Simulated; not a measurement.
# AuPbNd, a composed functional: a self-consistent calculation at fixed positions

Program: an electronic-structure code (development build), plane waves with its own PAW datasets. The cell is a known structure type with other elements put in, at an estimated volume. It was generated, and needn't be a real material.

## Input

Lengths are in Å, energies in eV and positions fractional. Keys for the starting density, mixing and convergence are left out.

```yaml
crystal:
  lattice:
    - [0.0, 3.419198, 3.419198]
    - [3.419198, 0.0, 3.419198]
    - [3.419198, 3.419198, 0.0]
  atoms:
    - { symbol: Au, position: [0.25, 0.25, 0.25] }
    - { symbol: Pb, position: [0.0, 0.0, 0.0] }
    - { symbol: Nd, position: [0.5, 0.5, 0.5] }
kpoints:
  mp_grid: { grid: [3, 3, 3], shift: [0, 0, 0] }
magnetization:
  spin_polarized: false
scf:
  occupations: { method: fermi_dirac }
hamiltonian:
  pseudopotentials: { kind: paw }
  xc: { exchange: pbesol, correlation: pbesol, exx: { coeff: 0.234 } }
basis:
  ecutwfc: 420
```

## Result

The hybrid ran on the mesh above. Its free energy and density were then corrected to a 5×5×5 mesh, by adding the change that a PBEsol run showed between the two meshes.

- Free energy: -32099.3558 eV per cell, -10699.7853 eV per atom (its zero depends on the PAW datasets)
- Valence electrons: 47
- Spin: not polarised

Electrons near each atom are the smooth valence density's integral over a sphere (radii in Å: Au 1.40, Pb 1.40, Nd 1.40). The spheres may overlap, only waves up to 11 Å⁻¹ are summed, and the values aren't ionic charges.

| Atom | Electrons |
|---|---|
| Au 1 | 18.00 |
| Pb 2 | 12.15 |
| Nd 3 | 11.52 |

Long-wave Fourier components of the smooth valence density, as the integral over the cell of the density times exp(-iG·r), in electrons:

| h k l | d, Å | Re | Im |
|---|---|---|---|
| 0 0 1 | 3.948 | 0.89 | -14.3 |
| 0 1 0 | 3.948 | 0.89 | -14.3 |
| 1 0 0 | 3.948 | 0.89 | -14.3 |
| 1 1 1 | 3.948 | 0.89 | 14.3 |
| 0 1 1 | 3.419 | 3.06 | 0.00 |
| 1 0 1 | 3.419 | 3.07 | 0.00 |
| 1 1 0 | 3.419 | 3.07 | 0.00 |
| 0 1 -1 | 2.418 | 19.7 | -0.01 |
| 1 0 -1 | 2.418 | 19.7 | 0.00 |
| 1 1 2 | 2.418 | 19.7 | 0.00 |
| 1 2 1 | 2.418 | 19.7 | -0.01 |
| 1 -1 0 | 2.418 | 19.7 | 0.01 |
| 2 1 1 | 2.418 | 19.7 | 0.00 |
| 0 1 2 | 2.062 | 1.01 | 7.30 |

A later search on this cell and these settings reached a lower state, so the state above isn't the ground state. Spin polarisation was switched off, and a magnetic state may lie much lower.
